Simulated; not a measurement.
# Ce3Os2O10, r2SCAN: a self-consistent calculation at fixed positions

Program: an electronic-structure code (development build), plane waves with its own PAW datasets. The cell is a known structure type with other elements put in, then strained and with its atoms displaced. It was generated, and needn't be a real material.

## Input

Lengths are in Å, energies in eV and positions fractional. Keys for the starting density, mixing and convergence are left out.

```yaml
crystal:
  lattice:
    - [3.886997, 3.903612, -0.017735]
    - [3.932448, -3.948766, -0.040153]
    - [3.038311, -0.034942, -6.232229]
  atoms:
    - { symbol: Ce, position: [0.504901, 0.494727, 0.00194] }
    - { symbol: Ce, position: [0.256741, 0.770466, 0.48712] }
    - { symbol: Ce, position: [0.777462, 0.248717, 0.496032] }
    - { symbol: Os, position: [0.139417, 0.1199, 0.811998] }
    - { symbol: Os, position: [0.857787, 0.880278, 0.187271] }
    - { symbol: O, position: [0.872298, 0.854391, 0.90434] }
    - { symbol: O, position: [0.110197, 0.145677, 0.119729] }
    - { symbol: O, position: [0.358029, 0.914246, 0.782206] }
    - { symbol: O, position: [0.105249, 0.624261, 0.217186] }
    - { symbol: O, position: [0.635421, 0.107935, 0.210135] }
    - { symbol: O, position: [0.908857, 0.370595, 0.780651] }
    - { symbol: O, position: [0.405593, 0.402493, 0.703628] }
    - { symbol: O, position: [0.59239, 0.591437, 0.291681] }
    - { symbol: O, position: [0.186935, 0.170824, 0.509404] }
    - { symbol: O, position: [0.822396, 0.818905, 0.474991] }
kpoints:
  mp_grid: { grid: [4, 4, 3], shift: [0.5, 0.5, 0.0] }
magnetization:
  spin_polarized: false
scf:
  occupations: { method: fermi_dirac }
  lower_state_search: standard
hamiltonian:
  pseudopotentials: { kind: paw }
  xc: r2scan
basis:
  ecutwfc: 500
```

## Result

- Free energy: -48259.7867 eV per cell, -3217.3191 eV per atom (its zero depends on the PAW datasets)
- Energy extrapolated to zero smearing: -48259.4886 eV per cell
- Valence electrons: 128
- k-points at the start of the run: 24
- Spin: not polarised

Electrons near each atom are the smooth valence density's integral over a sphere (radii in Å: Ce 1.40, Os 1.40, O 0.95). The spheres may overlap, only waves up to 11 Å⁻¹ are summed, and the values aren't ionic charges.

| Atom | Electrons |
|---|---|
| Ce 1 | 9.11 |
| Ce 2 | 9.24 |
| Ce 3 | 9.22 |
| Os 4 | 16.51 |
| Os 5 | 16.39 |
| O 6 | 5.81 |
| O 7 | 5.77 |
| O 8 | 5.95 |
| O 9 | 5.72 |
| O 10 | 5.86 |
| O 11 | 5.75 |
| O 12 | 5.80 |
| O 13 | 5.81 |
| O 14 | 5.78 |
| O 15 | 5.80 |

Long-wave Fourier components of the smooth valence density, as its integral over the cell times exp(-iG·r), in electrons:

| h k l | d, Å | Re | Im |
|---|---|---|---|
| 0 0 1 | 6.210 | 0.48 | -2.31 |
| 0 1 0 | 5.247 | 15.2 | -1.13 |
| 1 0 0 | 5.206 | 14.4 | -0.01 |
| 0 1 1 | 4.905 | 20.6 | 0.17 |
| 1 0 1 | 4.845 | 22.9 | 1.22 |
| 1 -1 0 | 3.926 | 26.0 | -0.09 |
| 1 1 1 | 3.876 | 22.6 | 1.30 |
| 1 1 0 | 3.502 | 9.91 | -1.75 |
| 0 1 -1 | 3.472 | -13.7 | -0.06 |
| 1 0 -1 | 3.470 | -15.2 | 1.45 |
| 1 -1 -1 | 3.327 | 10.2 | 0.33 |
| 1 -1 1 | 3.310 | 18.4 | -0.02 |
| 0 1 2 | 3.183 | -5.67 | 1.79 |
| 1 0 2 | 3.159 | -1.22 | 1.84 |

This state isn't known to be the ground state.
